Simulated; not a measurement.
# Mo2Zn2O8, a composed functional: a self-consistent calculation at fixed positions

Program: an electronic-structure code (development build), plane waves with its own PAW datasets. The cell matches entry 2240887 of the Crystallography Open Database, at 0.985 times its volume per atom.

## Input

Lengths are in Å, energies in eV and positions fractional. Keys for the starting density, mixing and convergence are left out.

```yaml
crystal:
  lattice:
    - [4.674798, 0.0, 0.0]
    - [0.0, 5.709662, 0.0]
    - [-0.026449, 0.0, 4.871751]
  atoms:
    - { symbol: Mo, position: [0.0, 0.8119, 0.25] }
    - { symbol: Mo, position: [0.0, 0.1881, 0.75] }
    - { symbol: Zn, position: [0.5, 0.69182, 0.75] }
    - { symbol: Zn, position: [0.5, 0.30818, 0.25] }
    - { symbol: O, position: [0.2538, 0.6236, 0.4014] }
    - { symbol: O, position: [0.7462, 0.6236, 0.0986] }
    - { symbol: O, position: [0.7462, 0.3764, 0.5986] }
    - { symbol: O, position: [0.2538, 0.3764, 0.9014] }
    - { symbol: O, position: [0.7835, 0.895, 0.5603] }
    - { symbol: O, position: [0.2165, 0.895, 0.9397] }
    - { symbol: O, position: [0.2165, 0.105, 0.4397] }
    - { symbol: O, position: [0.7835, 0.105, 0.0603] }
kpoints:
  mp_grid: { grid: [4, 3, 4], shift: [0.5, 0.0, 0.5] }
magnetization:
  spin_polarized: false
scf:
  occupations: { method: fermi_dirac }
  lower_state_search: "off"
hamiltonian:
  pseudopotentials: { kind: paw }
  xc: { exchange: pbe, correlation: pbe }
basis:
  ecutwfc: 420
```

## Result

- Free energy: -21091.0631 eV per cell, -1757.5886 eV per atom (its zero depends on the PAW datasets)
- Energy extrapolated to zero smearing: -21091.0631 eV per cell
- Valence electrons: 100
- k-points at the start of the run: 16
- Spin: not polarised

Electrons near each atom are the smooth valence density's integral over a sphere (radii in Å: Mo 1.40, Zn 1.40, O 0.95). The spheres may overlap, only waves up to 11 Å⁻¹ are summed, and the values aren't ionic charges.

| Atom | Electrons |
|---|---|
| Mo 1 | 14.10 |
| Mo 2 | 14.10 |
| Zn 3 | 11.52 |
| Zn 4 | 11.52 |
| O 5 | 5.77 |
| O 6 | 5.77 |
| O 7 | 5.77 |
| O 8 | 5.77 |
| O 9 | 5.77 |
| O 10 | 5.77 |
| O 11 | 5.77 |
| O 12 | 5.77 |

Long-wave Fourier components of the smooth valence density, as its integral over the cell times exp(-iG·r), in electrons:

| h k l | d, Å | Re | Im |
|---|---|---|---|
| 0 1 0 | 5.710 | 2.85 | 0.00 |
| 1 0 0 | 4.675 | 4.70 | 0.00 |
| 0 1 1 | 3.706 | 2.95 | 0.00 |
| 0 1 -1 | 3.706 | -2.95 | 0.00 |
| 1 1 0 | 3.617 | 16.7 | 0.00 |
| 1 -1 0 | 3.617 | 16.7 | 0.00 |
| 1 1 -1 | 2.910 | -28.0 | 0.00 |
| 1 -1 -1 | 2.910 | 28.0 | 0.00 |
| 1 1 1 | 2.898 | 27.5 | 0.00 |
| 1 -1 1 | 2.898 | -27.5 | 0.00 |
| 0 2 0 | 2.855 | -17.8 | 0.00 |
| 0 2 1 | 2.463 | 4.00 | 0.00 |
| 0 2 -1 | 2.463 | -4.00 | 0.00 |
| 1 2 0 | 2.436 | 3.39 | 0.00 |

This state isn't known to be the ground state.
